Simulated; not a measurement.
# Rh3Ta, PBE: a self-consistent calculation at fixed positions

Program: an electronic-structure code (development build), plane waves with its own PAW datasets. The cell is strained, with displaced atoms. It was generated, and needn't be a real material.

## Input

Lengths are in Å, energies in eV and positions fractional. Keys for the starting density, mixing and convergence are left out.

```yaml
crystal:
  lattice:
    - [3.864229, 0.004452, -0.016564]
    - [0.004452, 3.88341, -0.035333]
    - [-0.016564, -0.035333, 3.925743]
  atoms:
    - { symbol: Rh, position: [0.980555, 0.496288, 0.503464] }
    - { symbol: Rh, position: [0.486314, 0.976652, 0.497966] }
    - { symbol: Rh, position: [0.515568, 0.52474, 0.990648] }
    - { symbol: Ta, position: [0.000833, 0.003545, 0.984904] }
kpoints:
  mp_grid: { grid: [5, 5, 5], shift: [0.5, 0.0, 0.5] }
magnetization:
  spin_polarized: false
scf:
  occupations: { method: fermi_dirac }
  lower_state_search: "off"
hamiltonian:
  pseudopotentials: { kind: paw }
  xc: pbe
basis:
  ecutwfc: 420
```

## Result

- Free energy: -29143.1628 eV per cell, -7285.7907 eV per atom (its zero depends on the PAW datasets)
- Energy extrapolated to zero smearing: -29143.1211 eV per cell
- Valence electrons: 64
- k-points at the start of the run: 63
- Spin: not polarised

Electrons near each atom are the smooth valence density's integral over a sphere (radii in Å: Rh 1.40, Ta 1.40). The spheres may overlap, only waves up to 11 Å⁻¹ are summed, and the values aren't ionic charges.

| Atom | Electrons |
|---|---|
| Rh 1 | 16.49 |
| Rh 2 | 16.50 |
| Rh 3 | 16.52 |
| Ta 4 | 11.27 |

Long-wave Fourier components of the smooth valence density, as its integral over the cell times exp(-iG·r), in electrons:

| h k l | d, Å | Re | Im |
|---|---|---|---|
| 0 0 1 | 3.925 | -4.45 | 1.69 |
| 0 1 0 | 3.883 | -4.36 | 3.36 |
| 1 0 0 | 3.864 | -4.37 | 1.66 |
| 0 1 -1 | 2.786 | -3.81 | 0.56 |
| 1 0 -1 | 2.765 | -3.90 | 0.27 |
| 1 0 1 | 2.742 | -4.08 | 0.92 |
| 1 1 0 | 2.742 | -4.00 | -6.34 |
| 1 -1 0 | 2.736 | -4.00 | 0.28 |
| 0 1 1 | 2.736 | -3.89 | -0.14 |
| 1 1 -1 | 2.268 | 27.4 | 0.09 |
| 1 -1 1 | 2.252 | 27.7 | 1.62 |
| 1 -1 -1 | 2.237 | 27.5 | 0.03 |
| 1 1 1 | 2.228 | 26.9 | 1.62 |
| 0 0 2 | 1.963 | 22.5 | 1.25 |

This state isn't known to be the ground state.
